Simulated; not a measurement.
# Ge2O10Na2Ta2, a composed functional: a self-consistent calculation at fixed positions

Program: an electronic-structure code (development build), plane waves with its own PAW datasets. The cell is disordered. It was generated, and needn't be a real material.

## Input

Lengths are in Å, energies in eV and positions fractional. Keys for the starting density, mixing and convergence are left out.

```yaml
crystal:
  lattice:
    - [5.55351, 0.54674, -0.435928]
    - [0.734248, 6.55783, -0.17914]
    - [-0.372534, -0.34632, 6.130087]
  atoms:
    - { symbol: Ge, position: [0.673019, 0.656414, 0.267356] }
    - { symbol: Ge, position: [0.540412, 0.893666, 0.968137] }
    - { symbol: O, position: [0.039872, 0.807821, 0.345926] }
    - { symbol: O, position: [0.311515, 0.351878, 0.52912] }
    - { symbol: O, position: [0.344718, 0.604348, 0.463143] }
    - { symbol: O, position: [0.830609, 0.333292, 0.194731] }
    - { symbol: Na, position: [0.394004, 0.965114, 0.533289] }
    - { symbol: Na, position: [0.466893, 0.505427, 0.854359] }
    - { symbol: O, position: [0.037391, 0.547654, 0.437256] }
    - { symbol: O, position: [0.702833, 0.644697, 0.615036] }
    - { symbol: Ta, position: [0.977559, 0.306673, 0.716914] }
    - { symbol: Ta, position: [0.29503, 0.259449, 0.162281] }
    - { symbol: O, position: [0.055623, 0.995237, 0.978301] }
    - { symbol: O, position: [0.636758, 0.378849, 0.418423] }
    - { symbol: O, position: [0.267873, 0.81151, 0.157596] }
    - { symbol: O, position: [0.742521, 0.132271, 0.006372] }
kpoints:
  mp_grid: { grid: [4, 3, 3], shift: [0.5, 0.0, 0.0] }
magnetization:
  spin_polarized: false
scf:
  occupations: { method: fermi_dirac }
  lower_state_search: "off"
hamiltonian:
  pseudopotentials: { kind: paw }
  xc: { exchange: { rpbe: 0.34, rpw86: 0.66 }, correlation: lyp }
basis:
  ecutwfc: 420
```

## Result

- Free energy: -37260.5112 eV per cell, -2328.7819 eV per atom (its zero depends on the PAW datasets)
- Energy extrapolated to zero smearing: -37260.3085 eV per cell
- Valence electrons: 132
- k-points at the start of the run: 18
- Spin: not polarised

Electrons near each atom are the smooth valence density's integral over a sphere (radii in Å: Ge 1.40, O 0.95, Na 1.40, Ta 1.40). The spheres may overlap, only waves up to 11 Å⁻¹ are summed, and the values aren't ionic charges.

| Atom | Electrons |
|---|---|
| Ge 1 | 12.94 |
| Ge 2 | 12.90 |
| O 3 | 5.34 |
| O 4 | 5.55 |
| O 5 | 5.39 |
| O 6 | 5.44 |
| Na 7 | 8.41 |
| Na 8 | 8.47 |
| O 9 | 5.45 |
| O 10 | 5.49 |
| Ta 11 | 10.64 |
| Ta 12 | 10.75 |
| O 13 | 5.38 |
| O 14 | 5.50 |
| O 15 | 5.43 |
| O 16 | 5.45 |

Long-wave Fourier components of the smooth valence density, as its integral over the cell times exp(-iG·r), in electrons:

| h k l | d, Å | Re | Im |
|---|---|---|---|
| 0 1 0 | 6.442 | -11.6 | 2.29 |
| 0 0 1 | 6.076 | -0.90 | -15.7 |
| 1 0 0 | 5.428 | -16.9 | -1.01 |
| 1 1 0 | 4.631 | -5.34 | -21.9 |
| 0 1 -1 | 4.563 | 14.0 | -6.99 |
| 1 0 -1 | 4.332 | -6.07 | 5.75 |
| 0 1 1 | 4.290 | 31.8 | -1.53 |
| 1 1 -1 | 3.990 | 2.74 | -2.03 |
| 1 0 1 | 3.813 | -4.15 | 5.81 |
| 1 -1 0 | 3.795 | 4.56 | 5.45 |
| 1 1 1 | 3.438 | 7.05 | -1.17 |
| 1 -1 -1 | 3.298 | 16.5 | 15.3 |
| 0 2 0 | 3.221 | -3.11 | 11.9 |
| 1 -1 1 | 3.145 | -14.4 | 10.9 |

This state isn't known to be the ground state.
